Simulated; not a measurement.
# ZrGaNi2, PBE0: a self-consistent calculation at fixed positions

Program: an electronic-structure code (development build), plane waves with its own PAW datasets. The cell is strained, with displaced atoms. It was generated, and needn't be a real material.

## Input

Lengths are in Å, energies in eV and positions fractional. Keys for the starting density, mixing and convergence are left out.

```yaml
crystal:
  lattice:
    - [-0.058435, 2.94327, 3.094402]
    - [3.228516, -0.146252, 3.182219]
    - [3.082546, 2.885117, -0.000282]
  atoms:
    - { symbol: Zr, position: [0.492832, 0.522631, 0.520108] }
    - { symbol: Ga, position: [0.9945, 0.9789, 0.011437] }
    - { symbol: Ni, position: [0.269535, 0.232581, 0.264239] }
    - { symbol: Ni, position: [0.726735, 0.767498, 0.754706] }
kpoints:
  mp_grid: { grid: [3, 3, 3], shift: [0, 0, 0] }
magnetization:
  spin_polarized: false
scf:
  occupations: { method: fermi_dirac }
hamiltonian:
  pseudopotentials: { kind: paw }
  xc: pbe0
basis:
  ecutwfc: 420
```

## Result

The hybrid ran on the mesh above. Its free energy and density were then corrected to a 5×5×5 mesh, by adding the change that a PBE run showed between the two meshes.

- Free energy: -19646.7732 eV per cell, -4911.6933 eV per atom (its zero depends on the PAW datasets)
- Valence electrons: 61
- k-points at the start of the run: 14
- Spin: not polarised

Electrons near each atom are the smooth valence density's integral over a sphere (radii in Å: Zr 1.40, Ga 1.40, Ni 1.38). The spheres may overlap, only waves up to 11 Å⁻¹ are summed, and the values aren't ionic charges.

| Atom | Electrons |
|---|---|
| Zr 1 | 10.03 |
| Ga 2 | 12.16 |
| Ni 3 | 17.80 |
| Ni 4 | 17.85 |

Long-wave Fourier components of the smooth valence density, as the integral over the cell of the density times exp(-iG·r), in electrons:

| h k l | d, Å | Re | Im |
|---|---|---|---|
| 0 1 0 | 3.726 | 6.08 | 2.38 |
| 1 0 0 | 3.590 | -1.10 | -0.02 |
| 0 0 1 | 3.501 | 2.09 | 0.22 |
| 1 1 1 | 3.494 | 4.68 | 2.40 |
| 0 1 1 | 3.179 | -12.6 | 0.56 |
| 1 1 0 | 3.137 | -12.7 | 0.63 |
| 1 0 1 | 2.982 | -12.1 | 0.48 |
| 1 2 1 | 2.263 | 34.0 | -0.77 |
| 1 -1 0 | 2.250 | 33.7 | 0.24 |
| 1 0 -1 | 2.204 | 33.6 | 3.03 |
| 0 1 -1 | 2.191 | 33.3 | 2.77 |
| 2 1 1 | 2.132 | 32.4 | -0.47 |
| 1 1 2 | 2.107 | 32.1 | -3.34 |
| 0 2 1 | 1.960 | 0.07 | 2.75 |

This state isn't known to be the ground state. Spin polarisation was switched off, and a magnetic state may lie much lower.
